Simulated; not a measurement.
# Fe2Zr2F11, a composed functional: a self-consistent calculation at fixed positions

Program: an electronic-structure code (development build), plane waves with its own PAW datasets. The cell is a known structure type with other elements put in, then strained and with its atoms displaced. It was generated, and needn't be a real material.

## Input

Lengths are in Å, energies in eV and positions fractional. Keys for the starting density, mixing and convergence are left out.

```yaml
crystal:
  lattice:
    - [4.411198, 3.272983, 0.001045]
    - [4.412586, -3.274853, 0.001701]
    - [3.332415, -3.0e-05, -6.767147]
  atoms:
    - { symbol: Fe, position: [0.003049, 0.989763, 0.006979] }
    - { symbol: Fe, position: [0.99819, 0.98758, 0.504865] }
    - { symbol: Zr, position: [0.503175, 0.507405, 0.772107] }
    - { symbol: Zr, position: [0.496817, 0.498376, 0.22799] }
    - { symbol: F, position: [0.504433, 0.497035, 0.499239] }
    - { symbol: F, position: [0.334609, 0.671739, 0.992231] }
    - { symbol: F, position: [0.673631, 0.327278, 0.999224] }
    - { symbol: F, position: [0.252872, 0.237478, 0.351455] }
    - { symbol: F, position: [0.758415, 0.738842, 0.64725] }
    - { symbol: F, position: [0.267944, 0.274847, 0.885934] }
    - { symbol: F, position: [0.742177, 0.736681, 0.102432] }
    - { symbol: F, position: [0.231756, 0.802631, 0.685015] }
    - { symbol: F, position: [0.184878, 0.777607, 0.315925] }
    - { symbol: F, position: [0.782033, 0.192283, 0.304744] }
    - { symbol: F, position: [0.812565, 0.23358, 0.687996] }
kpoints:
  mp_grid: { grid: [4, 4, 3], shift: [0.5, 0.5, 0.5] }
magnetization:
  spin_polarized: false
scf:
  occupations: { method: cold, width: 0.2488 }
  lower_state_search: "off"
hamiltonian:
  pseudopotentials: { kind: paw }
  xc: { exchange: rpw86, correlation: lyp }
basis:
  ecutwfc: 420
```

## Result

- Free energy: -26446.2592 eV per cell, -1763.0839 eV per atom (its zero depends on the PAW datasets)
- Energy extrapolated to zero smearing: -26446.2551 eV per cell
- Valence electrons: 133
- k-points at the start of the run: 24
- Spin: not polarised

Electrons near each atom are the smooth valence density's integral over a sphere (radii in Å: Fe 1.40, Zr 1.40, F 0.96). The spheres may overlap, only waves up to 11 Å⁻¹ are summed, and the values aren't ionic charges.

| Atom | Electrons |
|---|---|
| Fe 1 | 15.19 |
| Fe 2 | 15.85 |
| Zr 3 | 11.08 |
| Zr 4 | 10.66 |
| F 5 | 6.80 |
| F 6 | 6.85 |
| F 7 | 6.83 |
| F 8 | 6.75 |
| F 9 | 6.79 |
| F 10 | 6.79 |
| F 11 | 6.77 |
| F 12 | 6.78 |
| F 13 | 6.76 |
| F 14 | 6.75 |
| F 15 | 6.76 |

Long-wave Fourier components of the smooth valence density, as its integral over the cell times exp(-iG·r), in electrons:

| h k l | d, Å | Re | Im |
|---|---|---|---|
| 0 0 1 | 6.768 | 1.54 | 0.41 |
| 0 1 0 | 5.047 | 2.48 | 2.16 |
| 1 0 0 | 5.045 | 3.94 | 0.23 |
| 0 1 1 | 4.734 | -7.75 | -2.32 |
| 1 0 1 | 4.733 | -7.03 | -0.47 |
| 1 1 1 | 4.357 | 1.36 | 0.03 |
| 1 1 0 | 3.959 | 58.4 | 0.81 |
| 0 1 -1 | 3.591 | -2.35 | 1.68 |
| 1 0 -1 | 3.590 | -3.60 | 1.16 |
| 1 1 2 | 3.425 | 8.20 | 0.72 |
| 0 0 2 | 3.384 | 11.4 | -1.31 |
| 1 -1 0 | 3.274 | 38.8 | -2.68 |
| 0 1 2 | 3.268 | 41.3 | 1.40 |
| 1 0 2 | 3.268 | 42.3 | -2.04 |

This state isn't known to be the ground state.
